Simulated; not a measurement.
# Pt3InLiSi3Pd, a composed functional: a self-consistent calculation at fixed positions

Program: an electronic-structure code (development build), plane waves with its own PAW datasets. The cell is a stack of two films. It was generated, and needn't be a real material.

## Input

Lengths are in Å, energies in eV and positions fractional. Keys for the starting density, mixing and convergence are left out.

```yaml
crystal:
  lattice:
    - [4.052242, 0.077394, 0.008953]
    - [0.077394, 4.127413, -0.037064]
    - [0.022562, -0.093405, 10.288761]
  atoms:
    - { symbol: Pt, position: [0.509962, 0.732158, 0.272424] }
    - { symbol: Pt, position: [0.942313, 0.779226, 0.081199] }
    - { symbol: Pt, position: [0.479074, 0.251147, 0.100726] }
    - { symbol: In, position: [0.053172, 0.263672, 0.281369] }
    - { symbol: Li, position: [0.044973, 0.64204, 0.611667] }
    - { symbol: Si, position: [0.106699, 0.070145, 0.481958] }
    - { symbol: Si, position: [0.59509, 0.610031, 0.511268] }
    - { symbol: Pd, position: [0.587288, 0.077305, 0.765281] }
    - { symbol: Si, position: [0.055498, 0.607086, 0.895998] }
kpoints:
  mp_grid: { grid: [5, 5, 2], shift: [0.0, 0.5, 0.0] }
magnetization:
  spin_polarized: false
scf:
  occupations: { method: fermi_dirac, width: 0.0564 }
  lower_state_search: "off"
hamiltonian:
  pseudopotentials: { kind: paw }
  xc: { exchange: { rpbe: 0.69, rpw86: 0.31 }, correlation: lda }
basis:
  ecutwfc: 420
```

## Result

- Free energy: -52835.1849 eV per cell, -5870.5761 eV per atom (its zero depends on the PAW datasets)
- Energy extrapolated to zero smearing: -52835.1599 eV per cell
- Valence electrons: 100
- k-points at the start of the run: 26
- Spin: not polarised

Electrons near each atom are the smooth valence density's integral over a sphere (radii in Å: Pt 1.40, In 1.40, Li 1.40, Si 1.40, Pd 1.40). The spheres may overlap, only waves up to 11 Å⁻¹ are summed, and the values aren't ionic charges.

| Atom | Electrons |
|---|---|
| Pt 1 | 17.14 |
| Pt 2 | 17.26 |
| Pt 3 | 17.01 |
| In 4 | 11.86 |
| Li 5 | 3.27 |
| Si 6 | 3.37 |
| Si 7 | 3.20 |
| Pd 8 | 16.96 |
| Si 9 | 3.51 |

Long-wave Fourier components of the smooth valence density, as its integral over the cell times exp(-iG·r), in electrons:

| h k l | d, Å | Re | Im |
|---|---|---|---|
| 0 0 1 | 10.287 | 19.2 | -26.5 |
| 0 0 2 | 5.144 | -20.6 | -15.7 |
| 0 1 0 | 4.125 | 9.94 | 0.73 |
| 1 0 0 | 4.050 | -13.6 | 6.74 |
| 0 1 -1 | 3.853 | -3.75 | -12.1 |
| 0 1 1 | 3.805 | 10.2 | 10.4 |
| 1 0 1 | 3.775 | -8.37 | 0.56 |
| 1 0 -1 | 3.762 | 6.46 | 7.12 |
| 0 0 3 | 3.429 | 0.34 | -15.0 |
| 0 1 -2 | 3.247 | -8.67 | 4.91 |
| 0 1 2 | 3.190 | -7.40 | 5.78 |
| 1 0 2 | 3.190 | 19.0 | -4.07 |
| 1 0 -2 | 3.175 | 15.5 | -2.21 |
| 1 1 0 | 2.946 | -12.2 | 14.2 |

This state isn't known to be the ground state.
